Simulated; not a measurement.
# ScCo3Si2, a composed functional: a self-consistent calculation at fixed positions

Program: an electronic-structure code (development build), plane waves with its own PAW datasets. The cell is a known structure type with other elements put in, then strained and with its atoms displaced. It was generated, and needn't be a real material.

## Input

Lengths are in Å, energies in eV and positions fractional. Keys for the starting density, mixing and convergence are left out.

```yaml
crystal:
  lattice:
    - [5.313421, -0.031094, -0.016302]
    - [-2.683639, 4.597975, 0.007368]
    - [-0.009927, -0.000551, 3.22755]
  atoms:
    - { symbol: Sc, position: [0.001741, 0.005351, 0.990006] }
    - { symbol: Co, position: [0.495143, 0.992296, 0.483291] }
    - { symbol: Co, position: [0.502052, 0.486622, 0.468659] }
    - { symbol: Co, position: [0.002383, 0.512993, 0.503735] }
    - { symbol: Si, position: [0.324877, 0.674215, 0.99994] }
    - { symbol: Si, position: [0.662889, 0.337594, 0.997354] }
kpoints:
  mp_grid: { grid: [4, 4, 6], shift: [0.5, 0.0, 0.5] }
magnetization:
  spin_polarized: false
scf:
  occupations: { method: fermi_dirac }
  lower_state_search: "off"
hamiltonian:
  pseudopotentials: { kind: paw }
  xc: { exchange: pbe, correlation: lda }
basis:
  ecutwfc: 420
```

## Result

- Free energy: -18925.8776 eV per cell, -3154.3129 eV per atom (its zero depends on the PAW datasets)
- Energy extrapolated to zero smearing: -18925.8323 eV per cell
- Valence electrons: 70
- k-points at the start of the run: 48
- Spin: not polarised

Electrons near each atom are the smooth valence density's integral over a sphere (radii in Å: Sc 1.40, Co 1.39, Si 1.40). The spheres may overlap, only waves up to 11 Å⁻¹ are summed, and the values aren't ionic charges.

| Atom | Electrons |
|---|---|
| Sc 1 | 9.50 |
| Co 2 | 17.38 |
| Co 3 | 17.33 |
| Co 4 | 17.39 |
| Si 5 | 4.29 |
| Si 6 | 4.32 |

Long-wave Fourier components of the smooth valence density, as its integral over the cell times exp(-iG·r), in electrons:

| h k l | d, Å | Re | Im |
|---|---|---|---|
| 1 -1 0 | 4.620 | -9.02 | -2.19 |
| 0 1 0 | 4.582 | -8.74 | 0.49 |
| 1 0 0 | 4.573 | -8.79 | -0.67 |
| 0 0 1 | 3.228 | -29.8 | -3.24 |
| 1 -2 0 | 2.662 | -4.72 | 5.23 |
| 2 -1 0 | 2.656 | -4.72 | 1.13 |
| 1 -1 -1 | 2.652 | 17.0 | 2.79 |
| 1 0 -1 | 2.644 | 16.4 | -3.93 |
| 1 -1 1 | 2.639 | 16.6 | 0.76 |
| 0 1 -1 | 2.639 | 16.6 | -1.87 |
| 0 1 1 | 2.638 | 16.3 | 0.41 |
| 1 1 0 | 2.635 | -4.78 | 0.79 |
| 1 0 1 | 2.630 | 16.3 | 4.51 |
| 2 -2 0 | 2.310 | 36.5 | -0.94 |

This state isn't known to be the ground state.
